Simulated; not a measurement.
# Ba3Cr2O8, RPBE: a self-consistent calculation at fixed positions

Program: an electronic-structure code (development build), plane waves with its own PAW datasets. The cell is a slab in vacuum. It was generated, and needn't be a real material.

## Input

Lengths are in Å, energies in eV and positions fractional. Keys for the starting density, mixing and convergence are left out.

```yaml
crystal:
  lattice:
    - [5.759957, 0.0, 0.0]
    - [2.823049, 7.271811, 0.0]
    - [0.0, 0.0, 20.85830511]
  atoms:
    - { symbol: Ba, position: [0.918444, 0.011606, 0.40751154] }
    - { symbol: Ba, position: [0.623815, 0.558304, 0.45335439] }
    - { symbol: Ba, position: [0.82117, 0.236464, 0.59248846] }
    - { symbol: Cr, position: [0.364321, 0.169044, 0.49186678] }
    - { symbol: Cr, position: [0.131348, 0.661966, 0.55282718] }
    - { symbol: O, position: [0.487236, 0.930959, 0.47044618] }
    - { symbol: O, position: [0.976105, 0.903347, 0.56086456] }
    - { symbol: O, position: [0.897154, 0.554839, 0.56825729] }
    - { symbol: O, position: [0.401081, 0.563097, 0.57797649] }
    - { symbol: O, position: [0.104768, 0.649059, 0.44744936] }
    - { symbol: O, position: [0.58218, 0.22419, 0.46270488] }
    - { symbol: O, position: [0.397347, 0.170017, 0.58303786] }
    - { symbol: O, position: [0.054149, 0.250021, 0.46012627] }
kpoints:
  mp_grid: { grid: [4, 3, 1], shift: [0.0, 0.0, 0.0] }
magnetization:
  spin_polarized: false
scf:
  occupations: { method: gaussian, width: 0.0159 }
  lower_state_search: "off"
hamiltonian:
  pseudopotentials: { kind: paw }
  xc: rpbe
efield:
  axis: 3
  dipole_correction: true
basis:
  ecutwfc: 420
```

## Result

- Free energy: -29202.0740 eV per cell, -2246.3134 eV per atom (its zero depends on the PAW datasets)
- Energy extrapolated to zero smearing: -29202.0727 eV per cell
- Valence electrons: 106
- k-points at the start of the run: 7
- Spin: not polarised

Electrons near each atom are the smooth valence density's integral over a sphere (radii in Å: Ba 1.40, Cr 1.40, O 0.95). The spheres may overlap, only waves up to 11 Å⁻¹ are summed, and the values aren't ionic charges.

| Atom | Electrons |
|---|---|
| Ba 1 | 7.41 |
| Ba 2 | 7.36 |
| Ba 3 | 7.36 |
| Cr 4 | 15.45 |
| Cr 5 | 15.19 |
| O 6 | 5.57 |
| O 7 | 5.60 |
| O 8 | 5.55 |
| O 9 | 5.80 |
| O 10 | 5.48 |
| O 11 | 5.87 |
| O 12 | 5.51 |
| O 13 | 5.66 |

Long-wave Fourier components of the smooth valence density, as its integral over the cell times exp(-iG·r), in electrons:

| h k l | d, Å | Re | Im |
|---|---|---|---|
| 0 0 1 | 20.858 | -97.1 | 5.69 |
| 0 0 2 | 10.429 | 73.7 | -9.42 |
| 0 1 0 | 7.272 | 0.19 | -7.63 |
| 0 0 3 | 6.953 | -43.3 | 9.47 |
| 0 1 1 | 6.867 | -0.72 | 1.02 |
| 0 1 -1 | 6.867 | 0.81 | 12.7 |
| 0 1 2 | 5.965 | 2.49 | 4.59 |
| 0 1 -2 | 5.965 | -3.08 | -14.9 |
| 1 0 0 | 5.370 | 4.59 | -9.19 |
| 1 1 0 | 5.341 | 0.67 | 16.9 |
| 0 0 4 | 5.215 | 14.1 | -5.43 |
| 1 0 1 | 5.200 | -0.43 | 11.4 |
| 1 0 -1 | 5.200 | -5.64 | 8.18 |
| 1 1 1 | 5.174 | -2.30 | -14.6 |

This state isn't known to be the ground state.
